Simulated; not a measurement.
# PtCl2H2, r2SCAN: a self-consistent calculation at fixed positions

Program: an electronic-structure code (development build), plane waves with its own PAW datasets. The system is an isolated atom, molecule or cluster in a periodic box.

## Input

Lengths are in Å, energies in eV and positions fractional. Keys for the starting density, mixing and convergence are left out.

```yaml
crystal:
  lattice:
    - [13.527841, 0.0, 0.0]
    - [0.0, 13.024994, 0.0]
    - [0.0, 0.0, 13.451425]
  atoms:
    - { symbol: Pt, position: [0.52622699, 0.469178756, 0.49513141] }
    - { symbol: Cl, position: [0.619375448, 0.405977196, 0.617213161] }
    - { symbol: Cl, position: [0.380624552, 0.395319051, 0.493506652] }
    - { symbol: H, position: [0.58589453, 0.463764819, 0.382786839] }
    - { symbol: H, position: [0.512689122, 0.604680949, 0.528514305] }
kpoints:
  mp_grid: { grid: [1, 1, 1], shift: [0.0, 0.0, 0.0] }
magnetization:
  spin_polarized: true
scf:
  occupations: { method: gaussian, width: 0.1804 }
hamiltonian:
  pseudopotentials: { kind: paw }
  xc: r2scan
total_charge: -1
basis:
  ecutwfc: 500
```

## Result

- Free energy: -14737.4602 eV per cell, -2947.4920 eV per atom (its zero depends on the PAW datasets)
- Energy extrapolated to zero smearing: -14737.4554 eV per cell
- Valence electrons: 35
- k-points at the start of the run: 1
- Spin: collinear
- Total spin moment of the cell: about 1.0 μB

Electrons near each atom are the smooth valence density's integral over a sphere (radii in Å: Pt 1.40, Cl 1.28, H 0.66). The spheres may overlap, only waves up to 11 Å⁻¹ are summed, and the values aren't ionic charges. The spin moments are the program's own, from other spheres that don't overlap.

| Atom | Electrons | Spin moment, μB |
|---|---|---|
| Pt 1 | 17.10 | 0.26 |
| Cl 2 | 6.31 | 0.10 |
| Cl 3 | 6.34 | 0.05 |
| H 4 | 0.60 | 0.00 |
| H 5 | 0.57 | 0.13 |

Long-wave Fourier components of the smooth valence density, as its integral over the cell times exp(-iG·r), in electrons:

| h k l | d, Å | Re | Im |
|---|---|---|---|
| 1 0 0 | 13.528 | -29.6 | 3.53 |
| 0 0 1 | 13.451 | -31.7 | 3.40 |
| 0 1 0 | 13.025 | -30.5 | -11.1 |
| 1 0 1 | 9.539 | 24.1 | -4.27 |
| 1 0 -1 | 9.539 | 30.0 | 0.11 |
| 1 1 0 | 9.383 | 26.4 | 4.99 |
| 1 -1 0 | 9.383 | 25.8 | -12.0 |
| 0 1 1 | 9.357 | 29.8 | 7.18 |
| 0 1 -1 | 9.357 | 25.7 | 12.2 |
| 1 1 1 | 7.696 | -22.8 | -1.88 |
| 1 1 -1 | 7.696 | -24.6 | -8.42 |
| 1 -1 1 | 7.696 | -20.8 | 9.67 |
| 1 -1 -1 | 7.696 | -28.0 | 9.95 |
| 2 0 0 | 6.764 | 17.4 | -6.25 |

This state isn't known to be the ground state.
